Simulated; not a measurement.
# Sn, r2SCAN with spin-orbit coupling: a self-consistent calculation at fixed positions

Program: an electronic-structure code (development build), plane waves with its own PAW datasets. The cell is a known structure type with other elements put in, then strained and with its atoms displaced. It was generated, and needn't be a real material.

## Input

Lengths are in Å, energies in eV and positions fractional. Keys for the starting density, mixing and convergence are left out.

```yaml
crystal:
  lattice:
    - [-0.030341, 3.225005, -0.011889]
    - [3.215137, -0.030341, 0.020805]
    - [1.576569, 1.606378, -2.505761]
  atoms:
    - { symbol: Sn, position: [0.996511, 0.00244, 0.981294] }
kpoints:
  mp_grid: { grid: [7, 7, 7], shift: [0.5, 0.0, 0.5] }
magnetization:
  noncollinear: true
  spin_orbit: true
scf:
  occupations: { method: methfessel_paxton, width: 0.0517 }
hamiltonian:
  pseudopotentials: { kind: paw_fr }
  xc: r2scan
basis:
  ecutwfc: 500
```

## Result

- Free energy: -6028.1786 eV per cell, -6028.1786 eV per atom (its zero depends on the PAW datasets)
- Energy extrapolated to zero smearing: -6028.1785 eV per cell
- Valence electrons: 14
- k-points at the start of the run: 172
- Spin: spinor wavefunctions, with every site's spin moment under 0.01 μB

Electrons near each atom are the smooth valence density's integral over a sphere (radii in Å: Sn 1.40). The spheres may overlap, only waves up to 11 Å⁻¹ are summed, and the values aren't ionic charges.

| Atom | Electrons |
|---|---|
| Sn 1 | 12.15 |

Long-wave Fourier components of the smooth valence density, as its integral over the cell times exp(-iG·r), in electrons:

| h k l | d, Å | Re | Im |
|---|---|---|---|
| 0 1 0 | 2.723 | 7.42 | -0.11 |
| 1 0 1 | 2.722 | 7.35 | 1.03 |
| 1 0 0 | 2.704 | 7.39 | 0.16 |
| 0 1 1 | 2.692 | 7.30 | 0.75 |
| 0 0 1 | 2.510 | 6.79 | 0.80 |
| 1 -1 0 | 2.298 | 6.17 | 0.23 |
| 1 1 1 | 2.256 | 5.99 | 0.75 |
| 1 -1 1 | 1.707 | 4.09 | 0.64 |
| 1 -1 -1 | 1.683 | 4.04 | -0.33 |
| 1 1 0 | 1.681 | 4.04 | 0.03 |
| 1 1 2 | 1.674 | 3.90 | 0.96 |
| 2 0 1 | 1.612 | 3.72 | 0.61 |
| 0 2 1 | 1.607 | 3.74 | 0.33 |
| 0 1 -1 | 1.492 | 3.22 | -0.43 |

This state isn't known to be the ground state.
